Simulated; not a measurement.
# Cs4O8Li2Sn2, PBE: a self-consistent calculation at fixed positions

Program: an electronic-structure code (development build), plane waves with its own PAW datasets. The cell is a known structure type with other elements put in, then strained and with its atoms displaced. It was generated, and needn't be a real material.

## Input

Lengths are in Å, energies in eV and positions fractional. Keys for the starting density, mixing and convergence are left out.

```yaml
crystal:
  lattice:
    - [6.397552, -0.039903, -0.051884]
    - [3.238731, -6.214147, -0.134536]
    - [0.069306, -0.14487, -8.523688]
  atoms:
    - { symbol: Cs, position: [0.396225, 0.212914, 0.061567] }
    - { symbol: Cs, position: [0.600461, 0.800026, 0.552071] }
    - { symbol: O, position: [0.355966, 0.277273, 0.412048] }
    - { symbol: O, position: [0.634646, 0.725248, 0.918163] }
    - { symbol: O, position: [0.119381, 0.306545, 0.712466] }
    - { symbol: O, position: [0.896986, 0.698568, 0.220546] }
    - { symbol: O, position: [0.568919, 0.325728, 0.701866] }
    - { symbol: O, position: [0.432793, 0.657321, 0.212204] }
    - { symbol: Li, position: [0.783923, 0.426285, 0.823184] }
    - { symbol: Li, position: [0.199863, 0.616996, 0.314874] }
    - { symbol: Cs, position: [0.92435, 0.150542, 0.420304] }
    - { symbol: Cs, position: [0.056286, 0.870189, 0.915195] }
    - { symbol: O, position: [0.15293, 0.689375, 0.55453] }
    - { symbol: O, position: [0.830291, 0.337686, 0.058229] }
    - { symbol: Sn, position: [0.305689, 0.389238, 0.610075] }
    - { symbol: Sn, position: [0.697049, 0.596981, 0.107791] }
kpoints:
  mp_grid: { grid: [3, 3, 2], shift: [0.0, 0.5, 0.0] }
magnetization:
  spin_polarized: false
scf:
  occupations: { method: fermi_dirac, width: 0.0364 }
  lower_state_search: "off"
hamiltonian:
  pseudopotentials: { kind: paw }
  xc: pbe
basis:
  ecutwfc: 420
```

## Result

- Free energy: -39677.4794 eV per cell, -2479.8425 eV per atom (its zero depends on the PAW datasets)
- Energy extrapolated to zero smearing: -39677.4143 eV per cell
- Valence electrons: 118
- k-points at the start of the run: 10
- Spin: not polarised

Electrons near each atom are the smooth valence density's integral over a sphere (radii in Å: Cs 1.40, O 0.95, Li 1.40, Sn 1.40). The spheres may overlap, only waves up to 11 Å⁻¹ are summed, and the values aren't ionic charges.

| Atom | Electrons |
|---|---|
| Cs 1 | 6.69 |
| Cs 2 | 6.69 |
| O 3 | 5.65 |
| O 4 | 5.74 |
| O 5 | 5.74 |
| O 6 | 5.56 |
| O 7 | 5.79 |
| O 8 | 5.75 |
| Li 9 | 3.12 |
| Li 10 | 3.54 |
| Cs 11 | 6.69 |
| Cs 12 | 6.68 |
| O 13 | 5.62 |
| O 14 | 5.86 |
| Sn 15 | 14.20 |
| Sn 16 | 14.37 |

Long-wave Fourier components of the smooth valence density, as its integral over the cell times exp(-iG·r), in electrons:

| h k l | d, Å | Re | Im |
|---|---|---|---|
| 0 0 1 | 8.519 | -0.65 | -0.62 |
| 0 1 0 | 6.191 | -27.5 | -0.75 |
| 1 1 0 | 5.712 | -6.14 | 0.62 |
| 1 0 0 | 5.655 | -7.92 | 0.45 |
| 0 1 1 | 5.092 | 11.7 | 12.8 |
| 0 1 -1 | 4.928 | -14.4 | 10.1 |
| 1 1 1 | 4.811 | -8.18 | -24.6 |
| 1 0 -1 | 4.715 | -10.2 | 23.8 |
| 1 0 1 | 4.708 | 9.69 | 23.7 |
| 1 1 -1 | 4.679 | 9.03 | -22.6 |
| 0 0 2 | 4.260 | 8.18 | -21.9 |
| 0 1 2 | 3.567 | 4.80 | 20.2 |
| 1 2 0 | 3.488 | 13.7 | 3.07 |
| 1 1 2 | 3.465 | -0.82 | 4.83 |

This state isn't known to be the ground state.
